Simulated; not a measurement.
# Se6Br4, r2SCAN: a self-consistent calculation at fixed positions

Program: an electronic-structure code (development build), plane waves with its own PAW datasets. The cell is a known structure type with other elements put in, then strained and with its atoms displaced. It was generated, and needn't be a real material.

## Input

Lengths are in Å, energies in eV and positions fractional. Keys for the starting density, mixing and convergence are left out.

```yaml
crystal:
  lattice:
    - [6.819553, 0.081416, -0.075217]
    - [3.338425, -5.786211, 0.119786]
    - [2.769193, 0.209439, -6.863193]
  atoms:
    - { symbol: Se, position: [0.122279, 0.748351, 0.999641] }
    - { symbol: Se, position: [0.872047, 0.250108, 0.000734] }
    - { symbol: Br, position: [0.987792, 0.583538, 0.762661] }
    - { symbol: Br, position: [0.430375, 0.575988, 0.229004] }
    - { symbol: Br, position: [0.017565, 0.408174, 0.232899] }
    - { symbol: Br, position: [0.565748, 0.417452, 0.767652] }
    - { symbol: Se, position: [0.872803, 0.995733, 0.326575] }
    - { symbol: Se, position: [0.146706, 0.993049, 0.669686] }
    - { symbol: Se, position: [0.65991, 0.991335, 0.132201] }
    - { symbol: Se, position: [0.346346, 0.00289, 0.864872] }
kpoints:
  mp_grid: { grid: [3, 3, 3], shift: [0.0, 0.0, 0.5] }
magnetization:
  spin_polarized: false
scf:
  occupations: { method: fermi_dirac }
  lower_state_search: "off"
hamiltonian:
  pseudopotentials: { kind: paw }
  xc: r2scan
basis:
  ecutwfc: 500
```

## Result

- Free energy: -44036.5778 eV per cell, -4403.6578 eV per atom (its zero depends on the PAW datasets)
- Energy extrapolated to zero smearing: -44036.5685 eV per cell
- Valence electrons: 124
- k-points at the start of the run: 14
- Spin: not polarised

Electrons near each atom are the smooth valence density's integral over a sphere (radii in Å: Se 1.40, Br 1.40). The spheres may overlap, only waves up to 11 Å⁻¹ are summed, and the values aren't ionic charges.

| Atom | Electrons |
|---|---|
| Se 1 | 14.76 |
| Se 2 | 14.73 |
| Br 3 | 5.99 |
| Br 4 | 6.02 |
| Br 5 | 5.99 |
| Br 6 | 6.01 |
| Se 7 | 14.89 |
| Se 8 | 14.91 |
| Se 9 | 14.89 |
| Se 10 | 14.90 |

Long-wave Fourier components of the smooth valence density, as its integral over the cell times exp(-iG·r), in electrons:

| h k l | d, Å | Re | Im |
|---|---|---|---|
| 0 0 1 | 6.825 | 37.2 | 0.05 |
| 0 1 0 | 5.820 | 36.9 | 1.05 |
| 1 0 0 | 5.543 | 23.2 | -0.77 |
| 1 1 0 | 5.532 | 22.7 | 0.24 |
| 1 0 1 | 5.359 | 30.9 | -0.39 |
| 1 1 1 | 5.157 | 29.8 | 0.21 |
| 0 1 -1 | 4.548 | 3.34 | -0.15 |
| 0 1 1 | 4.318 | 3.35 | -0.20 |
| 1 1 -1 | 3.761 | -26.5 | 1.58 |
| 1 0 -1 | 3.696 | -26.7 | 2.68 |
| 1 0 2 | 3.535 | 12.7 | 1.20 |
| 1 1 2 | 3.421 | 12.0 | 0.54 |
| 0 0 2 | 3.413 | -6.13 | -0.73 |
| 2 1 1 | 3.397 | 16.9 | -0.68 |

This state isn't known to be the ground state.
